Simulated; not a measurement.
# SOCH4, HSE06: a self-consistent calculation at fixed positions

Program: an electronic-structure code (development build), plane waves with its own PAW datasets. The system is an isolated atom, molecule or cluster in a periodic box.

## Input

Lengths are in Å, energies in eV and positions fractional. Keys for the starting density, mixing and convergence are left out.

```yaml
crystal:
  lattice:
    - [11.493715, 0.0, 0.0]
    - [0.0, 10.241244, 0.0]
    - [0.0, 0.0, 9.632125]
  atoms:
    - { symbol: S, position: [0.470513115, 0.386683745, 0.494568217] }
    - { symbol: O, position: [0.600274985, 0.4188143, 0.41874613] }
    - { symbol: C, position: [0.413106575, 0.548790988, 0.485145135] }
    - { symbol: H, position: [0.655453226, 0.439432196, 0.492858063] }
    - { symbol: H, position: [0.344546774, 0.552998319, 0.411136921] }
    - { symbol: H, position: [0.380924883, 0.575658692, 0.588863079] }
    - { symbol: H, position: [0.48009095, 0.613316255, 0.454326559] }
kpoints:
  mp_grid: { grid: [1, 1, 1], shift: [0, 0, 0] }
magnetization:
  spin_polarized: false
scf:
  occupations: { method: fermi_dirac }
hamiltonian:
  pseudopotentials: { kind: paw }
  xc: hse06
basis:
  ecutwfc: 420
```

## Result

- Free energy: -1783.7021 eV per cell, -254.8146 eV per atom (its zero depends on the PAW datasets)
- Valence electrons: 20
- k-points at the start of the run: 1
- Spin: not polarised

Electrons near each atom are the smooth valence density's integral over a sphere (radii in Å: S 1.32, O 0.95, C 1.06, H 0.66). The spheres may overlap, only waves up to 11 Å⁻¹ are summed, and the values aren't ionic charges.

| Atom | Electrons |
|---|---|
| S 1 | 5.86 |
| O 2 | 5.88 |
| C 3 | 4.61 |
| H 4 | 1.03 |
| H 5 | 0.91 |
| H 6 | 0.86 |
| H 7 | 0.91 |

Long-wave Fourier components of the smooth valence density, as its integral over the cell times exp(-iG·r), in electrons:

| h k l | d, Å | Re | Im |
|---|---|---|---|
| 1 0 0 | 11.494 | -16.4 | -0.36 |
| 0 1 0 | 10.241 | -16.3 | -4.47 |
| 0 0 1 | 9.632 | -17.8 | -3.83 |
| 1 1 0 | 7.646 | 15.7 | 4.21 |
| 1 -1 0 | 7.646 | 10.8 | -3.64 |
| 1 0 1 | 7.383 | 16.1 | 3.50 |
| 1 0 -1 | 7.383 | 13.2 | -2.46 |
| 0 1 1 | 7.016 | 13.1 | 7.09 |
| 0 1 -1 | 7.016 | 15.8 | 0.65 |
| 1 1 1 | 5.989 | -14.1 | -7.17 |
| 1 1 -1 | 5.989 | -13.8 | -0.49 |
| 1 -1 1 | 5.989 | -11.9 | 1.34 |
| 1 -1 -1 | 5.989 | -7.44 | 4.64 |
| 2 0 0 | 5.747 | 8.13 | 0.64 |

This state isn't known to be the ground state.
